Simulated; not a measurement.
# IrSn2, a composed functional: a self-consistent calculation at fixed positions

Program: an electronic-structure code (development build), plane waves with its own PAW datasets. The cell matches entry 9009019 of the Crystallography Open Database, at 1.030 times its volume per atom.

## Input

Lengths are in Å, energies in eV and positions fractional. Keys for the starting density, mixing and convergence are left out.

```yaml
crystal:
  lattice:
    - [0.0, 3.20028076, 3.20028076]
    - [3.20028076, 0.0, 3.20028076]
    - [3.20028076, 3.20028076, 0.0]
  atoms:
    - { symbol: Ir, position: [0.0, 0.0, 0.0] }
    - { symbol: Sn, position: [0.25, 0.25, 0.25] }
    - { symbol: Sn, position: [0.75, 0.75, 0.75] }
kpoints:
  mp_grid: { grid: [5, 5, 5], shift: [0.0, 0.0, 0.0] }
magnetization:
  spin_polarized: false
scf:
  occupations: { method: fermi_dirac, width: 0.0191 }
  lower_state_search: "off"
hamiltonian:
  pseudopotentials: { kind: paw }
  xc:
    exchange: { pbe: { weight: 1.0, kappa: 1.181, mu: 0.2754 } }
    correlation: pbesol
basis:
  ecutwfc: 420
```

## Result

- Free energy: -24224.3706 eV per cell, -8074.7902 eV per atom (its zero depends on the PAW datasets)
- Energy extrapolated to zero smearing: -24224.3688 eV per cell
- Valence electrons: 45
- k-points at the start of the run: 10
- Spin: not polarised

Electrons near each atom are the smooth valence density's integral over a sphere (radii in Å: Ir 1.40, Sn 1.40). The spheres may overlap, only waves up to 11 Å⁻¹ are summed, and the values aren't ionic charges.

| Atom | Electrons |
|---|---|
| Ir 1 | 16.13 |
| Sn 2 | 12.33 |
| Sn 3 | 12.33 |

Long-wave Fourier components of the smooth valence density, as its integral over the cell times exp(-iG·r), in electrons:

| h k l | d, Å | Re | Im |
|---|---|---|---|
| 1 1 1 | 3.695 | 12.0 | 0.00 |
| 0 1 0 | 3.695 | 12.0 | 0.00 |
| 1 0 0 | 3.695 | 12.0 | 0.00 |
| 0 0 1 | 3.695 | 12.0 | 0.00 |
| 0 1 1 | 3.200 | -6.55 | 0.00 |
| 1 0 1 | 3.200 | -6.55 | 0.00 |
| 1 1 0 | 3.200 | -6.55 | 0.00 |
| 0 1 -1 | 2.263 | 19.2 | 0.00 |
| 1 0 -1 | 2.263 | 19.2 | 0.00 |
| 1 1 2 | 2.263 | 19.2 | 0.00 |
| 1 2 1 | 2.263 | 19.2 | 0.00 |
| 1 -1 0 | 2.263 | 19.2 | 0.00 |
| 2 1 1 | 2.263 | 19.2 | 0.00 |
| 0 1 2 | 1.930 | 5.23 | 0.00 |

This state isn't known to be the ground state.
